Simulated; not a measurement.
# Y4Hg3, r2SCAN: a self-consistent calculation at fixed positions

Program: an electronic-structure code (development build), plane waves with its own PAW datasets. The cell is a crystal's, with a point defect. It was generated, and needn't be a real material.

## Input

Lengths are in Å, energies in eV and positions fractional. Keys for the starting density, mixing and convergence are left out.

```yaml
crystal:
  lattice:
    - [-3.095883, 3.104104, 5.871577]
    - [3.10119, -3.304518, 5.974438]
    - [2.962741, 3.068516, -0.048777]
  atoms:
    - { symbol: "Y", position: [0.99541, 0.018224, 0.068314] }
    - { symbol: "Y", position: [0.046, 0.48754, 0.480844] }
    - { symbol: "Y", position: [0.502258, 0.970152, 0.566002] }
    - { symbol: "Y", position: [0.494503, 0.485274, 0.124624] }
    - { symbol: Hg, position: [0.283217, 0.289345, 0.99219] }
    - { symbol: Hg, position: [0.242812, 0.7143, 0.553087] }
    - { symbol: Hg, position: [0.774506, 0.1849, 0.484974] }
kpoints:
  mp_grid: { grid: [3, 3, 4], shift: [0.0, 0.0, 0.5] }
magnetization:
  spin_polarized: false
scf:
  occupations: { method: fermi_dirac }
  lower_state_search: "off"
hamiltonian:
  pseudopotentials: { kind: paw }
  xc: r2scan
basis:
  ecutwfc: 500
```

## Result

- Free energy: -56921.0518 eV per cell, -8131.5788 eV per atom (its zero depends on the PAW datasets)
- Energy extrapolated to zero smearing: -56920.9258 eV per cell
- Valence electrons: 104
- k-points at the start of the run: 18
- Spin: not polarised

Electrons near each atom are the smooth valence density's integral over a sphere (radii in Å: Y 1.40, Hg 1.40). The spheres may overlap, only waves up to 11 Å⁻¹ are summed, and the values aren't ionic charges.

| Atom | Electrons |
|---|---|
| Y 1 | 8.85 |
| Y 2 | 8.89 |
| Y 3 | 8.68 |
| Y 4 | 8.94 |
| Hg 5 | 18.91 |
| Hg 6 | 18.87 |
| Hg 7 | 18.86 |

Long-wave Fourier components of the smooth valence density, as its integral over the cell times exp(-iG·r), in electrons:

| h k l | d, Å | Re | Im |
|---|---|---|---|
| 0 1 0 | 7.199 | -1.45 | -17.7 |
| 1 0 0 | 7.040 | -0.53 | -20.7 |
| 1 1 0 | 5.921 | 18.5 | 17.6 |
| 1 -1 0 | 4.454 | -12.6 | 16.9 |
| 0 0 1 | 4.262 | -16.9 | -1.66 |
| 0 1 -1 | 3.735 | 2.07 | -19.4 |
| 1 0 1 | 3.668 | 1.59 | -14.5 |
| 1 2 0 | 3.640 | 11.8 | 6.65 |
| 1 0 -1 | 3.624 | -11.3 | -11.3 |
| 0 1 1 | 3.603 | -10.8 | -12.3 |
| 0 2 0 | 3.600 | -11.0 | -6.90 |
| 2 1 0 | 3.578 | 12.5 | 14.4 |
| 2 0 0 | 3.520 | -17.0 | 6.05 |
| 1 1 -1 | 3.497 | -17.6 | 4.83 |

This state isn't known to be the ground state.
